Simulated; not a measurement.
# Ni2Mn4O6, PBE +U: a self-consistent calculation at fixed positions

Program: an electronic-structure code (development build), plane waves with its own PAW datasets. The cell is a known structure type with other elements put in, at an estimated volume. It was generated, and needn't be a real material.

## Input

Lengths are in Å, energies in eV and positions fractional. Keys for the starting density, mixing and convergence are left out.

```yaml
crystal:
  lattice:
    - [9.31847327, 0.0, 0.0]
    - [0.0, 3.94201572, 0.0]
    - [0.0, 0.0, 3.16739995]
  atoms:
    - { symbol: Ni, position: [0.25, 0.25, 0.3432] }
    - { symbol: Ni, position: [0.75, 0.75, 0.6568] }
    - { symbol: Mn, position: [0.0843, 0.75, 0.8067] }
    - { symbol: Mn, position: [0.4157, 0.75, 0.8067] }
    - { symbol: Mn, position: [0.5843, 0.25, 0.1933] }
    - { symbol: Mn, position: [0.9157, 0.25, 0.1933] }
    - { symbol: O, position: [0.25, 0.75, 0.437] }
    - { symbol: O, position: [0.75, 0.25, 0.563] }
    - { symbol: O, position: [0.09, 0.25, 0.866] }
    - { symbol: O, position: [0.41, 0.25, 0.866] }
    - { symbol: O, position: [0.59, 0.75, 0.134] }
    - { symbol: O, position: [0.91, 0.75, 0.134] }
kpoints:
  mp_grid: { grid: [2, 5, 6], shift: [0.0, 0.5, 0.5] }
magnetization:
  spin_polarized: true
scf:
  occupations: { method: fermi_dirac, width: 0.0715 }
hamiltonian:
  pseudopotentials: { kind: paw }
  xc: pbe
  hubbard:
    projectors: all-electron-ortho-atomic
    sites:
      - { species: Mn, l: d, u_eff: 4.3 }
      - { species: Ni, l: d, u_eff: 2.57 }
basis:
  ecutwfc: 420
```

## Result

- Free energy: -30668.9225 eV per cell, -2555.7435 eV per atom (its zero depends on the PAW datasets)
- Energy extrapolated to zero smearing: -30668.9098 eV per cell
- Valence electrons: 132
- k-points at the start of the run: 30 (the crystal's symmetry wasn't imposed)
- Spin: collinear
- Total spin moment of the cell: about 0.0 μB

Electrons near each atom are the smooth valence density's integral over a sphere (radii in Å: Ni 1.38, Mn 1.40, O 0.95). The spheres may overlap, only waves up to 11 Å⁻¹ are summed, and the values aren't ionic charges. The spin moments are the program's own, from other spheres that don't overlap.

| Atom | Electrons | Spin moment, μB |
|---|---|---|
| Ni 1 | 17.75 | 1.43 |
| Ni 2 | 17.75 | -1.43 |
| Mn 3 | 14.94 | 3.82 |
| Mn 4 | 14.94 | 3.82 |
| Mn 5 | 14.94 | -3.82 |
| Mn 6 | 14.94 | -3.82 |
| O 7 | 5.82 | 0.17 |
| O 8 | 5.82 | -0.17 |
| O 9 | 5.81 | 0.10 |
| O 10 | 5.81 | 0.10 |
| O 11 | 5.81 | -0.10 |
| O 12 | 5.81 | -0.10 |

Long-wave Fourier components of the smooth valence density, as its integral over the cell times exp(-iG·r), in electrons:

| h k l | d, Å | Re | Im |
|---|---|---|---|
| 2 0 0 | 4.659 | -8.59 | 0.00 |
| 1 1 0 | 3.631 | -6.95 | 0.00 |
| 1 -1 0 | 3.631 | 6.95 | 0.00 |
| 0 0 1 | 3.167 | 3.39 | 0.00 |
| 1 0 1 | 2.999 | 0.78 | 0.00 |
| 1 0 -1 | 2.999 | -0.78 | 0.00 |
| 2 0 1 | 2.619 | 32.7 | 0.00 |
| 2 0 -1 | 2.619 | 32.7 | 0.00 |
| 0 1 1 | 2.469 | -39.9 | 0.00 |
| 0 1 -1 | 2.469 | 39.9 | 0.00 |
| 3 1 0 | 2.440 | 37.3 | 0.00 |
| 3 -1 0 | 2.440 | -37.3 | 0.00 |
| 1 1 1 | 2.387 | 7.15 | 0.00 |
| 1 1 -1 | 2.387 | 7.15 | 0.00 |

This state isn't known to be the ground state.
